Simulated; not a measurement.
# Ce2Ni4, a composed functional +U: a self-consistent calculation at fixed positions

Program: an electronic-structure code (development build), plane waves with its own PAW datasets. The cell is a known structure type with other elements put in, at an estimated volume. It was generated, and needn't be a real material.

## Input

Lengths are in Å, energies in eV and positions fractional. Keys for the starting density, mixing and convergence are left out.

```yaml
crystal:
  lattice:
    - [0.0, 3.557553, 3.557553]
    - [3.557553, 0.0, 3.557553]
    - [3.557553, 3.557553, 0.0]
  symmetry: { detect: false, time_reversal: true }
  atoms:
    - { symbol: Ce, position: [0.0, 0.0, 0.0] }
    - { symbol: Ce, position: [0.25, 0.25, 0.25] }
    - { symbol: Ni, position: [0.625, 0.625, 0.625] }
    - { symbol: Ni, position: [0.125, 0.625, 0.625] }
    - { symbol: Ni, position: [0.625, 0.625, 0.125] }
    - { symbol: Ni, position: [0.625, 0.125, 0.625] }
kpoints:
  mp_grid: { grid: [5, 5, 5], shift: [0.0, 0.0, 0.0] }
magnetization:
  spin_polarized: false
scf:
  occupations: { method: cold, width: 0.0351 }
hamiltonian:
  pseudopotentials: { kind: paw }
  xc: { exchange: { pbe: 0.36, b88: 0.64 }, correlation: lda }
  hubbard:
    projectors: all-electron-ortho-atomic
    sites:
      - { species: Ce, l: f, u_eff: 2.08 }
      - { species: Ni, l: d, u_eff: 3.36 }
basis:
  ecutwfc: 420
```

## Result

- Free energy: -36809.5654 eV per cell, -6134.9276 eV per atom (its zero depends on the PAW datasets)
- Energy extrapolated to zero smearing: -36809.5641 eV per cell
- Valence electrons: 96
- k-points at the start of the run: 63
- Spin: not polarised

Electrons near each atom are the smooth valence density's integral over a sphere (radii in Å: Ce 1.40, Ni 1.38). The spheres may overlap, only waves up to 11 Å⁻¹ are summed, and the values aren't ionic charges.

| Atom | Electrons |
|---|---|
| Ce 1 | 9.58 |
| Ce 2 | 9.58 |
| Ni 3 | 17.99 |
| Ni 4 | 17.99 |
| Ni 5 | 17.99 |
| Ni 6 | 17.99 |

Eigenvalues of the Hubbard occupation matrices (for one spin):

- Ce 1 4f: 0.04 0.07 0.07 0.07 0.09 0.09 0.09
- Ce 2 4f: 0.04 0.07 0.07 0.07 0.09 0.09 0.09
- Ni 3 3d: 0.88 0.88 0.90 0.92 0.92
- Ni 4 3d: 0.88 0.88 0.90 0.92 0.92
- Ni 5 3d: 0.88 0.88 0.90 0.92 0.92
- Ni 6 3d: 0.88 0.88 0.90 0.92 0.92

Long-wave Fourier components of the smooth valence density, as its integral over the cell times exp(-iG·r), in electrons:

| h k l | d, Å | Re | Im |
|---|---|---|---|
| 0 0 1 | 4.108 | -14.9 | 14.9 |
| 0 1 0 | 4.108 | -14.9 | 14.9 |
| 1 0 0 | 4.108 | -14.9 | 14.9 |
| 1 1 1 | 4.108 | -14.9 | -14.9 |
| 0 1 -1 | 2.516 | 6.29 | 0.00 |
| 1 0 -1 | 2.516 | 6.29 | 0.00 |
| 1 1 2 | 2.516 | 6.29 | 0.00 |
| 1 2 1 | 2.516 | 6.29 | 0.00 |
| 1 -1 0 | 2.516 | 6.29 | 0.00 |
| 2 1 1 | 2.516 | 6.29 | 0.00 |
| 0 1 2 | 2.145 | 17.7 | 17.7 |
| 0 2 1 | 2.145 | 17.7 | 17.7 |
| 1 0 2 | 2.145 | 17.7 | 17.7 |
| 1 1 -1 | 2.145 | 17.7 | -17.7 |

This state isn't known to be the ground state.
